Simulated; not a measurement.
# Hf3B3H2O2MgC2, PBE: a self-consistent calculation at fixed positions

Program: an electronic-structure code (development build), plane waves with its own PAW datasets. The cell is a stack of two films. It was generated, and needn't be a real material.

## Input

Lengths are in Å, energies in eV and positions fractional. Keys for the starting density, mixing and convergence are left out.

```yaml
crystal:
  lattice:
    - [2.964651, 0.000599, 0.004433]
    - [-1.482843, -2.571282, -0.00298]
    - [0.050531, 0.010048, 33.787458]
  atoms:
    - { symbol: Hf, position: [0.00956, 0.828768, 0.024639] }
    - { symbol: Hf, position: [0.334344, 0.472081, 0.115666] }
    - { symbol: Hf, position: [0.67772, 0.183699, 0.209367] }
    - { symbol: B, position: [0.670434, 0.161833, 0.068374] }
    - { symbol: B, position: [0.004186, 0.843853, 0.1639] }
    - { symbol: B, position: [0.346628, 0.507441, 0.257445] }
    - { symbol: H, position: [0.958245, 0.066648, 0.564637] }
    - { symbol: O, position: [0.947079, 0.052934, 0.58509] }
    - { symbol: Mg, position: [0.639056, 0.37652, 0.613779] }
    - { symbol: O, position: [0.314257, 0.737585, 0.642395] }
    - { symbol: H, position: [0.311572, 0.717236, 0.665051] }
    - { symbol: C, position: [0.615017, 0.362059, 0.72212] }
    - { symbol: C, position: [0.963267, 0.036813, 0.721896] }
kpoints:
  mp_grid: { grid: [7, 7, 1], shift: [0.0, 0.5, 0.5] }
magnetization:
  spin_polarized: false
scf:
  occupations: { method: fermi_dirac }
  lower_state_search: "off"
hamiltonian:
  pseudopotentials: { kind: paw }
  xc: pbe
basis:
  ecutwfc: 420
```

## Result

- Free energy: -51214.2712 eV per cell, -3939.5593 eV per atom (its zero depends on the PAW datasets)
- Energy extrapolated to zero smearing: -51214.1950 eV per cell
- Valence electrons: 119
- k-points at the start of the run: 25
- Spin: not polarised

Electrons near each atom are the smooth valence density's integral over a sphere (radii in Å: Hf 1.40, B 1.15, H 0.66, O 0.95, Mg 1.40, C 1.06). The spheres may overlap, only waves up to 11 Å⁻¹ are summed, and the values aren't ionic charges.

| Atom | Electrons |
|---|---|
| Hf 1 | 24.39 |
| Hf 2 | 24.54 |
| Hf 3 | 24.58 |
| B 4 | 3.16 |
| B 5 | 3.05 |
| B 6 | 2.38 |
| H 7 | 2.13 |
| O 8 | 6.27 |
| Mg 9 | 10.53 |
| O 10 | 6.19 |
| H 11 | 1.77 |
| C 12 | 3.62 |
| C 13 | 3.61 |

Long-wave Fourier components of the smooth valence density, as its integral over the cell times exp(-iG·r), in electrons:

| h k l | d, Å | Re | Im |
|---|---|---|---|
| 0 0 1 | 33.787 | 36.3 | -29.7 |
| 0 0 2 | 16.894 | -1.55 | -75.4 |
| 0 0 3 | 11.262 | 4.21 | -2.84 |
| 0 0 4 | 8.447 | -2.92 | -0.47 |
| 0 0 5 | 6.758 | 27.2 | -16.9 |
| 0 0 6 | 5.631 | -6.05 | -13.4 |
| 0 0 7 | 4.827 | -0.69 | -16.4 |
| 0 0 8 | 4.223 | 22.9 | 16.5 |
| 0 0 9 | 3.754 | 22.1 | -11.4 |
| 0 0 10 | 3.379 | 26.7 | -49.2 |
| 0 0 11 | 3.072 | -5.59 | -44.0 |
| 0 0 12 | 2.816 | -34.1 | -22.1 |
| 0 0 13 | 2.599 | -26.8 | -1.72 |
| 0 1 0 | 2.571 | -1.57 | -6.79 |

This state isn't known to be the ground state.
